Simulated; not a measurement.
# Zr2Ti2As2, PBE +U with spin-orbit coupling: a self-consistent calculation at fixed positions

Program: an electronic-structure code (development build), plane waves with its own PAW datasets. The cell is strained, with displaced atoms. It was generated, and needn't be a real material.

## Input

Lengths are in Å, energies in eV and positions fractional. Keys for the starting density, mixing and convergence are left out.

```yaml
crystal:
  lattice:
    - [-0.066291, 3.917908, 0.088723]
    - [3.835296, -0.066291, 0.039121]
    - [1.808164, 1.75268, -7.428425]
  atoms:
    - { symbol: Zr, position: [0.285792, 0.294256, 0.348857] }
    - { symbol: Zr, position: [0.680899, 0.649958, 0.663276] }
    - { symbol: Ti, position: [0.482559, 0.981796, 0.985652], spin: 1, spin_axis: [0.23053, 0.22345, -0.94706] }
    - { symbol: Ti, position: [0.986798, 0.502456, 0.992848], spin: -1, spin_axis: [0.23053, 0.22345, -0.94706] }
    - { symbol: As, position: [0.154077, 0.07513, 0.729053] }
    - { symbol: As, position: [0.876171, 0.826904, 0.246031] }
kpoints:
  mp_grid: { grid: [5, 5, 3], shift: [0.5, 0.0, 0.0] }
magnetization:
  noncollinear: true
  spin_orbit: true
scf:
  occupations: { method: fermi_dirac }
hamiltonian:
  pseudopotentials: { kind: paw_fr }
  xc: pbe
  hubbard:
    projectors: all-electron-ortho-atomic
    sites: [{ species: Ti, l: d, u_eff: 1.73 }]
basis:
  ecutwfc: 420
```

## Result

- Free energy: -23083.0147 eV per cell, -3847.1691 eV per atom (its zero depends on the PAW datasets)
- Energy extrapolated to zero smearing: -23082.9635 eV per cell
- Valence electrons: 78
- k-points at the start of the run: 75
- Spin: spinor wavefunctions
- Total spin moment of the cell: about (0.0, 0.0, 0.0) μB

Electrons near each atom are the smooth valence density's integral over a sphere (radii in Å: Zr 1.40, Ti 1.40, As 1.40). The spheres may overlap, only waves up to 11 Å⁻¹ are summed, and the values aren't ionic charges. The spin moments are the program's own, under a smooth weight round each atom that overlaps its neighbours', so an atom can show some of a neighbour's spin and they needn't add up to the total.

| Atom | Electrons | Spin moment (x, y, z), μB |
|---|---|---|
| Zr 1 | 9.98 | 0.00, 0.00, 0.00 |
| Zr 2 | 10.06 | 0.00, 0.00, 0.00 |
| Ti 3 | 11.05 | 0.09, 0.09, -0.37 |
| Ti 4 | 11.08 | -0.09, -0.09, 0.37 |
| As 5 | 14.46 | 0.00, 0.00, 0.00 |
| As 6 | 14.37 | 0.00, 0.00, 0.00 |

Eigenvalues of the Hubbard occupation matrices (spin and orbital together):

- Ti 3 3d: 0.17 0.19 0.21 0.22 0.23 0.29 0.30 0.33 0.41 0.69
- Ti 4 3d: 0.19 0.21 0.21 0.22 0.23 0.27 0.29 0.35 0.40 0.69

Long-wave Fourier components of the smooth valence density, as its integral over the cell times exp(-iG·r), in electrons:

| h k l | d, Å | Re | Im |
|---|---|---|---|
| 0 0 1 | 7.485 | 8.78 | 1.81 |
| 1 0 0 | 3.829 | 9.88 | -2.15 |
| 1 0 1 | 3.744 | 7.64 | -1.54 |
| 0 0 2 | 3.743 | -11.3 | -0.77 |
| 0 1 0 | 3.733 | 8.94 | 4.94 |
| 0 1 1 | 3.694 | 6.27 | 6.15 |
| 1 0 -1 | 3.151 | -4.48 | 4.75 |
| 0 1 -1 | 3.072 | -3.06 | -0.25 |
| 1 0 2 | 3.012 | -2.64 | -1.43 |
| 0 1 2 | 3.009 | -2.75 | -4.33 |
| 1 -1 0 | 2.787 | 14.6 | -8.93 |
| 1 1 1 | 2.692 | 14.8 | 4.99 |
| 1 -1 -1 | 2.627 | -21.8 | 1.64 |
| 1 -1 1 | 2.597 | -16.3 | -1.26 |

This state isn't known to be the ground state.
